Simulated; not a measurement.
# Al4Au4, PBE: a self-consistent calculation at fixed positions

Program: an electronic-structure code (development build), plane waves with its own PAW datasets. The cell is strained, with displaced atoms. It was generated, and needn't be a real material.

## Input

Lengths are in Å, energies in eV and positions fractional. Keys for the starting density, mixing and convergence are left out.

```yaml
crystal:
  lattice:
    - [6.317449, 0.005174, -0.003548]
    - [0.002691, 3.285655, 0.00611]
    - [-0.345523, 0.011312, 6.243526]
  atoms:
    - { symbol: Al, position: [0.327162, 0.25181, 0.924576] }
    - { symbol: Al, position: [0.680888, 0.749016, 0.083193] }
    - { symbol: Au, position: [0.475045, 0.242524, 0.308295] }
    - { symbol: Au, position: [0.532842, 0.743703, 0.696301] }
    - { symbol: Au, position: [0.012664, 0.246825, 0.18475] }
    - { symbol: Au, position: [0.993287, 0.745846, 0.812857] }
    - { symbol: Al, position: [0.815741, 0.249291, 0.554348] }
    - { symbol: Al, position: [0.177173, 0.763286, 0.453211] }
kpoints:
  mp_grid: { grid: [3, 6, 3], shift: [0.5, 0.0, 0.0] }
magnetization:
  spin_polarized: false
scf:
  occupations: { method: fermi_dirac }
  lower_state_search: "off"
hamiltonian:
  pseudopotentials: { kind: paw }
  xc: pbe
basis:
  ecutwfc: 420
```

## Result

- Free energy: -54750.0627 eV per cell, -6843.7578 eV per atom (its zero depends on the PAW datasets)
- Energy extrapolated to zero smearing: -54750.0237 eV per cell
- Valence electrons: 88
- k-points at the start of the run: 28
- Spin: not polarised

Electrons near each atom are the smooth valence density's integral over a sphere (radii in Å: Al 1.40, Au 1.40). The spheres may overlap, only waves up to 11 Å⁻¹ are summed, and the values aren't ionic charges.

| Atom | Electrons |
|---|---|
| Al 1 | 2.32 |
| Al 2 | 2.32 |
| Au 3 | 18.12 |
| Au 4 | 18.12 |
| Au 5 | 18.10 |
| Au 6 | 18.11 |
| Al 7 | 2.41 |
| Al 8 | 2.36 |

Long-wave Fourier components of the smooth valence density, as its integral over the cell times exp(-iG·r), in electrons:

| h k l | d, Å | Re | Im |
|---|---|---|---|
| 1 0 0 | 6.308 | 0.40 | 0.28 |
| 0 0 1 | 6.243 | 1.30 | 0.27 |
| 1 0 -1 | 4.566 | 26.3 | -0.53 |
| 1 0 1 | 4.318 | 13.2 | -0.31 |
| 0 1 0 | 3.286 | 0.07 | 0.00 |
| 2 0 0 | 3.154 | 45.5 | -2.05 |
| 0 0 2 | 3.122 | -33.8 | 0.19 |
| 1 1 0 | 2.916 | -5.56 | -0.08 |
| 0 1 1 | 2.912 | -41.7 | -1.30 |
| 1 -1 0 | 2.912 | 5.29 | -0.40 |
| 0 1 -1 | 2.903 | 41.4 | 1.56 |
| 2 0 -1 | 2.881 | -2.94 | 0.08 |
| 1 0 -2 | 2.862 | -1.21 | 0.53 |
| 2 0 1 | 2.754 | 5.84 | -0.14 |

This state isn't known to be the ground state.
